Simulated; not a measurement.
# Ba2S6Mo2, r2SCAN: a self-consistent calculation at fixed positions

Program: an electronic-structure code (development build), plane waves with its own PAW datasets. The cell is a known structure type with other elements put in, at an estimated volume. It was generated, and needn't be a real material.

## Input

Lengths are in Å, energies in eV and positions fractional. Keys for the starting density, mixing and convergence are left out.

```yaml
crystal:
  lattice:
    - [6.831862, 0.0, 0.0]
    - [-3.415931, 5.916566, 0.0]
    - [0.0, 0.0, 5.732138]
  atoms:
    - { symbol: Ba, position: [0.3333, 0.6667, 0.75] }
    - { symbol: Ba, position: [0.6666, 0.3333, 0.25] }
    - { symbol: S, position: [0.1686, 0.3372, 0.25] }
    - { symbol: S, position: [0.8314, 0.1686, 0.75] }
    - { symbol: S, position: [0.6628, 0.8314, 0.25] }
    - { symbol: S, position: [0.8314, 0.6628, 0.75] }
    - { symbol: S, position: [0.1686, 0.8314, 0.25] }
    - { symbol: S, position: [0.3372, 0.1686, 0.75] }
    - { symbol: Mo, position: [0.0, 0.0, 0.0] }
    - { symbol: Mo, position: [0.0, 0.0, 0.5] }
kpoints:
  mp_grid: { grid: [3, 3, 3], shift: [0.0, 0.0, 0.0] }
magnetization:
  spin_polarized: false
scf:
  occupations: { method: fermi_dirac }
  lower_state_search: "off"
hamiltonian:
  pseudopotentials: { kind: paw }
  xc: r2scan
basis:
  ecutwfc: 500
```

## Result

- Free energy: -27312.6079 eV per cell, -2731.2608 eV per atom (its zero depends on the PAW datasets)
- Energy extrapolated to zero smearing: -27312.4244 eV per cell
- Valence electrons: 84
- k-points at the start of the run: 8
- Spin: not polarised

Electrons near each atom are the smooth valence density's integral over a sphere (radii in Å: Ba 1.40, S 1.32, Mo 1.40). The spheres may overlap, only waves up to 11 Å⁻¹ are summed, and the values aren't ionic charges.

| Atom | Electrons |
|---|---|
| Ba 1 | 7.29 |
| Ba 2 | 7.29 |
| S 3 | 5.42 |
| S 4 | 5.42 |
| S 5 | 5.42 |
| S 6 | 5.42 |
| S 7 | 5.42 |
| S 8 | 5.42 |
| Mo 9 | 12.69 |
| Mo 10 | 12.69 |

Long-wave Fourier components of the smooth valence density, as its integral over the cell times exp(-iG·r), in electrons:

| h k l | d, Å | Re | Im |
|---|---|---|---|
| 1 0 0 | 5.917 | 20.8 | 0.00 |
| 1 -1 0 | 5.917 | 20.8 | 0.00 |
| 0 1 0 | 5.917 | 20.8 | 0.00 |
| 1 0 1 | 4.117 | 2.12 | 0.00 |
| 1 0 -1 | 4.117 | -2.12 | 0.00 |
| 1 -1 1 | 4.117 | -2.12 | 0.00 |
| 1 -1 -1 | 4.117 | 2.12 | 0.00 |
| 0 1 1 | 4.117 | -2.12 | 0.00 |
| 0 1 -1 | 4.117 | 2.12 | 0.00 |
| 2 -1 0 | 3.416 | 19.0 | 0.01 |
| 1 1 0 | 3.416 | 19.0 | 0.00 |
| 1 -2 0 | 3.416 | 19.0 | 0.00 |
| 2 0 0 | 2.958 | 4.02 | 0.00 |
| 2 -2 0 | 2.958 | 4.02 | 0.00 |

This state isn't known to be the ground state.
